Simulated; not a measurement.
# VK3O8C, r2SCAN: a self-consistent calculation at fixed positions

Program: an electronic-structure code (development build), plane waves with its own PAW datasets. The cell is strained, with displaced atoms. It was generated, and needn't be a real material.

## Input

Lengths are in Å, energies in eV and positions fractional. Keys for the starting density, mixing and convergence are left out.

```yaml
crystal:
  lattice:
    - [4.56035944, 4.57859351, -0.03125972]
    - [4.73617605, -4.74879352, -0.08256436]
    - [3.20119496, -0.08347254, -4.80081903]
  atoms:
    - { symbol: V, position: [0.41239454, 0.41050476, 0.80274877] }
    - { symbol: K, position: [0.00214683, 0.99949115, 0.71764893] }
    - { symbol: K, position: [0.7691219, 0.33245643, 0.1639553] }
    - { symbol: K, position: [0.33485408, 0.77146207, 0.15802191] }
    - { symbol: O, position: [0.31554587, 0.31224095, 0.14078019] }
    - { symbol: O, position: [0.6725617, 0.66391027, 0.72036155] }
    - { symbol: O, position: [0.66589689, 0.6665648, 0.33197017] }
    - { symbol: O, position: [0.92321476, 0.9184652, 0.31051503] }
    - { symbol: O, position: [0.447409, 0.16242225, 0.71018316] }
    - { symbol: O, position: [0.16362308, 0.44302444, 0.70557717] }
    - { symbol: O, position: [0.65574033, 0.23391423, 0.72816207] }
    - { symbol: O, position: [0.2357248, 0.65329997, 0.7312462] }
    - { symbol: C, position: [0.75852232, 0.75519708, 0.44473249] }
kpoints:
  mp_grid: { grid: [3, 3, 4], shift: [0.0, 0.0, 0.0] }
magnetization:
  spin_polarized: false
scf:
  occupations: { method: fermi_dirac, width: 0.0366 }
  lower_state_search: "off"
hamiltonian:
  pseudopotentials: { kind: paw }
  xc: r2scan
basis:
  ecutwfc: 500
```

## Result

- Free energy: -12347.0688 eV per cell, -949.7745 eV per atom (its zero depends on the PAW datasets)
- Energy extrapolated to zero smearing: -12347.0688 eV per cell
- Valence electrons: 92
- k-points at the start of the run: 19
- Spin: not polarised

Electrons near each atom are the smooth valence density's integral over a sphere (radii in Å: V 1.40, K 1.40, O 0.95, C 1.06). The spheres may overlap, only waves up to 11 Å⁻¹ are summed, and the values aren't ionic charges.

| Atom | Electrons |
|---|---|
| V 1 | 13.88 |
| K 2 | 7.82 |
| K 3 | 7.84 |
| K 4 | 7.84 |
| O 5 | 5.72 |
| O 6 | 5.93 |
| O 7 | 5.92 |
| O 8 | 5.99 |
| O 9 | 5.67 |
| O 10 | 5.60 |
| O 11 | 5.66 |
| O 12 | 5.57 |
| C 13 | 5.83 |

Long-wave Fourier components of the smooth valence density, as the integral over the cell of the density times exp(-iG·r), in electrons:

| h k l | d, Å | Re | Im |
|---|---|---|---|
| 0 1 0 | 5.997 | -12.5 | -2.14 |
| 1 0 0 | 5.852 | -12.5 | -1.88 |
| 0 1 1 | 4.967 | 6.29 | -16.9 |
| 1 0 1 | 4.830 | 5.57 | -17.0 |
| 0 0 1 | 4.761 | 0.14 | 16.1 |
| 1 -1 0 | 4.661 | 17.7 | -0.69 |
| 1 1 1 | 4.460 | -13.0 | 2.31 |
| 1 1 0 | 3.835 | 11.5 | 13.0 |
| 1 -1 -1 | 3.348 | -6.30 | -3.91 |
| 1 -1 1 | 3.314 | -6.07 | 3.91 |
| 0 2 1 | 3.287 | 7.82 | 21.5 |
| 2 0 1 | 3.162 | 7.71 | 20.6 |
| 0 1 -1 | 3.111 | -14.2 | -1.00 |
| 1 0 -1 | 3.104 | -14.6 | -1.43 |

This state isn't known to be the ground state.
